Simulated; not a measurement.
# Rh, a composed functional: a self-consistent calculation at fixed positions

Program: an electronic-structure code (development build), plane waves with its own PAW datasets. The cell is a slab in vacuum. It was generated, and needn't be a real material.

## Input

Lengths are in Å, energies in eV and positions fractional. Keys for the starting density, mixing and convergence are left out.

```yaml
crystal:
  lattice:
    - [2.631787, 0.0, 0.0]
    - [1.321566, 2.33247, 0.0]
    - [0.0, 0.0, 17.0]
  atoms:
    - { symbol: Rh, position: [0.223137, 0.164551, 0.5] }
kpoints:
  mp_grid: { grid: [8, 8, 1], shift: [0.0, 0.5, 0.0] }
magnetization:
  spin_polarized: false
scf:
  occupations: { method: gaussian, width: 0.0963 }
  lower_state_search: "off"
hamiltonian:
  pseudopotentials: { kind: paw }
  xc: { exchange: { rpbe: 0.34, pbe: 0.66 }, correlation: pbesol }
efield:
  axis: 3
  dipole_correction: true
  amplitude: 0.193
basis:
  ecutwfc: 420
```

## Result

- Free energy: -6412.2538 eV per cell, -6412.2538 eV per atom (its zero depends on the PAW datasets)
- Energy extrapolated to zero smearing: -6412.2408 eV per cell
- Valence electrons: 17
- k-points at the start of the run: 32
- Spin: not polarised

Electrons near each atom are the smooth valence density's integral over a sphere (radii in Å: Rh 1.40). The spheres may overlap, only waves up to 11 Å⁻¹ are summed, and the values aren't ionic charges.

| Atom | Electrons |
|---|---|
| Rh 1 | 16.04 |

Long-wave Fourier components of the smooth valence density, as its integral over the cell times exp(-iG·r), in electrons:

| h k l | d, Å | Re | Im |
|---|---|---|---|
| 0 0 1 | 17.000 | -16.7 | -0.01 |
| 0 0 2 | 8.500 | 15.9 | 0.01 |
| 0 0 3 | 5.667 | -14.7 | -0.01 |
| 0 0 4 | 4.250 | 13.2 | 0.01 |
| 0 0 5 | 3.400 | -11.7 | 0.00 |
| 0 0 6 | 2.833 | 10.1 | 0.00 |
| 0 0 7 | 2.429 | -8.67 | 0.00 |
| 0 1 0 | 2.333 | 4.23 | -7.11 |
| 0 1 1 | 2.311 | -4.18 | 7.03 |
| 0 1 -1 | 2.311 | -4.18 | 7.03 |
| 1 1 0 | 2.295 | -6.16 | -5.25 |
| 1 0 0 | 2.290 | 1.36 | -7.95 |
| 1 1 1 | 2.274 | 6.09 | 5.19 |
| 1 1 -1 | 2.274 | 6.09 | 5.19 |

This state isn't known to be the ground state.
